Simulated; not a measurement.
# Ni8P4Y2, revPBE: a self-consistent calculation at fixed positions

Program: an electronic-structure code (development build), plane waves with its own PAW datasets. The cell is a known structure type with other elements put in, then strained and with its atoms displaced. It was generated, and needn't be a real material.

## Input

Lengths are in Å, energies in eV and positions fractional. Keys for the starting density, mixing and convergence are left out.

```yaml
crystal:
  lattice:
    - [7.190672, 0.128599, 0.017084]
    - [0.128599, 7.466488, 0.363966]
    - [0.008691, 0.18517, 3.75053]
  atoms:
    - { symbol: Ni, position: [0.348019, 0.085541, 0.998659] }
    - { symbol: Ni, position: [0.406771, 0.831492, 0.50492] }
    - { symbol: Ni, position: [0.65143, 0.919692, 0.948405] }
    - { symbol: Ni, position: [0.604558, 0.155374, 0.531825] }
    - { symbol: Ni, position: [0.844899, 0.427851, 0.508839] }
    - { symbol: Ni, position: [0.943791, 0.671315, 0.016847] }
    - { symbol: Ni, position: [0.166485, 0.597117, 0.483201] }
    - { symbol: Ni, position: [0.11578, 0.346835, 0.985706] }
    - { symbol: P, position: [0.209454, 0.781546, 0.016715] }
    - { symbol: P, position: [0.706119, 0.71169, 0.51961] }
    - { symbol: P, position: [0.783149, 0.234406, 0.01551] }
    - { symbol: P, position: [0.284499, 0.310187, 0.496389] }
    - { symbol: "Y", position: [0.991327, 0.00966, 0.494074] }
    - { symbol: "Y", position: [0.495352, 0.516556, 0.954812] }
kpoints:
  mp_grid: { grid: [3, 3, 5], shift: [0.5, 0.0, 0.0] }
magnetization:
  spin_polarized: false
scf:
  occupations: { method: fermi_dirac, width: 0.1315 }
  lower_state_search: "off"
hamiltonian:
  pseudopotentials: { kind: paw }
  xc: revpbe
basis:
  ecutwfc: 420
```

## Result

- Free energy: -57494.7789 eV per cell, -4106.7699 eV per atom (its zero depends on the PAW datasets)
- Energy extrapolated to zero smearing: -57494.4394 eV per cell
- Valence electrons: 186
- k-points at the start of the run: 23
- Spin: not polarised

Electrons near each atom are the smooth valence density's integral over a sphere (radii in Å: Ni 1.38, P 1.39, Y 1.40). The spheres may overlap, only waves up to 11 Å⁻¹ are summed, and the values aren't ionic charges.

| Atom | Electrons |
|---|---|
| Ni 1 | 17.63 |
| Ni 2 | 17.85 |
| Ni 3 | 17.76 |
| Ni 4 | 17.77 |
| Ni 5 | 17.72 |
| Ni 6 | 17.88 |
| Ni 7 | 18.07 |
| Ni 8 | 17.90 |
| P 9 | 5.15 |
| P 10 | 4.83 |
| P 11 | 4.78 |
| P 12 | 4.89 |
| Y 13 | 8.88 |
| Y 14 | 9.00 |

Long-wave Fourier components of the smooth valence density, as its integral over the cell times exp(-iG·r), in electrons:

| h k l | d, Å | Re | Im |
|---|---|---|---|
| 0 1 0 | 7.436 | -0.97 | 4.11 |
| 1 0 0 | 7.187 | -0.76 | -4.91 |
| 1 1 0 | 5.260 | -38.7 | 6.93 |
| 1 -1 0 | 5.080 | -45.3 | 3.32 |
| 0 0 1 | 3.737 | -0.74 | 8.70 |
| 0 2 0 | 3.718 | 6.52 | -3.44 |
| 2 0 0 | 3.594 | 3.80 | -4.26 |
| 0 1 1 | 3.478 | 12.3 | 2.55 |
| 1 2 0 | 3.350 | -11.2 | 4.39 |
| 1 0 1 | 3.319 | 0.34 | -14.0 |
| 1 0 -1 | 3.313 | 12.3 | 2.37 |
| 2 1 0 | 3.281 | -10.9 | 9.40 |
| 1 -2 0 | 3.256 | 7.89 | 5.25 |
| 0 1 -1 | 3.215 | 6.53 | -6.25 |

This state isn't known to be the ground state.
